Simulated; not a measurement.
# CuNiSb2, PBE0: a self-consistent calculation at fixed positions

Program: an electronic-structure code (development build), plane waves with its own PAW datasets. The cell matches entry 9014572 of the Crystallography Open Database, at 1.021 times its volume per atom.

## Input

Lengths are in Å, energies in eV and positions fractional. Keys for the starting density, mixing and convergence are left out.

```yaml
crystal:
  lattice:
    - [4.07915, 0.0, 0.0]
    - [-2.039575, 3.532649, 0.0]
    - [0.0, 0.0, 5.173905]
  atoms:
    - { symbol: Cu, position: [0.0, 0.0, 0.0], spin: 1.0 }
    - { symbol: Ni, position: [0.0, 0.0, 0.5], spin: 2.0 }
    - { symbol: Sb, position: [0.33333, 0.66667, 0.2703] }
    - { symbol: Sb, position: [0.66667, 0.33333, 0.7297] }
kpoints:
  mp_grid: { grid: [5, 5, 4], shift: [0, 0, 0] }
magnetization:
  spin_polarized: true
scf:
  occupations: { method: methfessel_paxton, width: 0.1393 }
hamiltonian:
  pseudopotentials: { kind: paw }
  xc: pbe0
basis:
  ecutwfc: 420
```

## Result

- Free energy: -25438.6795 eV per cell, -6359.6699 eV per atom (its zero depends on the PAW datasets)
- Energy extrapolated to zero smearing: -25438.6797 eV per cell
- Valence electrons: 67
- k-points at the start of the run: 17
- Spin: collinear
- Total spin moment of the cell: about 0.1 μB

Electrons near each atom are the smooth valence density's integral over a sphere (radii in Å: Cu 1.40, Ni 1.38, Sb 1.40). The spheres may overlap, only waves up to 11 Å⁻¹ are summed, and the values aren't ionic charges. The spin moments are the program's own, from other spheres that don't overlap.

| Atom | Electrons | Spin moment, μB |
|---|---|---|
| Cu 1 | 18.64 | 0.01 |
| Ni 2 | 17.90 | 0.02 |
| Sb 3 | 13.08 | 0.01 |
| Sb 4 | 13.08 | 0.01 |

Long-wave Fourier components of the smooth valence density, as its integral over the cell times exp(-iG·r), in electrons:

| h k l | d, Å | Re | Im |
|---|---|---|---|
| 0 0 1 | 5.174 | -2.16 | 0.00 |
| 1 0 0 | 3.533 | 20.3 | 0.00 |
| 1 -1 0 | 3.533 | 20.3 | 0.00 |
| 0 1 0 | 3.533 | 20.3 | 0.00 |
| 0 1 1 | 2.917 | 16.8 | 0.00 |
| 0 1 -1 | 2.917 | -12.8 | 0.00 |
| 1 0 1 | 2.917 | -12.8 | 0.00 |
| 1 0 -1 | 2.917 | 16.8 | 0.00 |
| 1 -1 1 | 2.917 | 16.8 | 0.00 |
| 1 -1 -1 | 2.917 | -12.8 | 0.00 |
| 0 0 2 | 2.587 | 11.2 | 0.00 |
| 0 1 2 | 2.087 | 25.9 | 0.00 |
| 0 1 -2 | 2.087 | 31.3 | 0.00 |
| 1 0 2 | 2.087 | 31.3 | 0.00 |

This state isn't known to be the ground state.
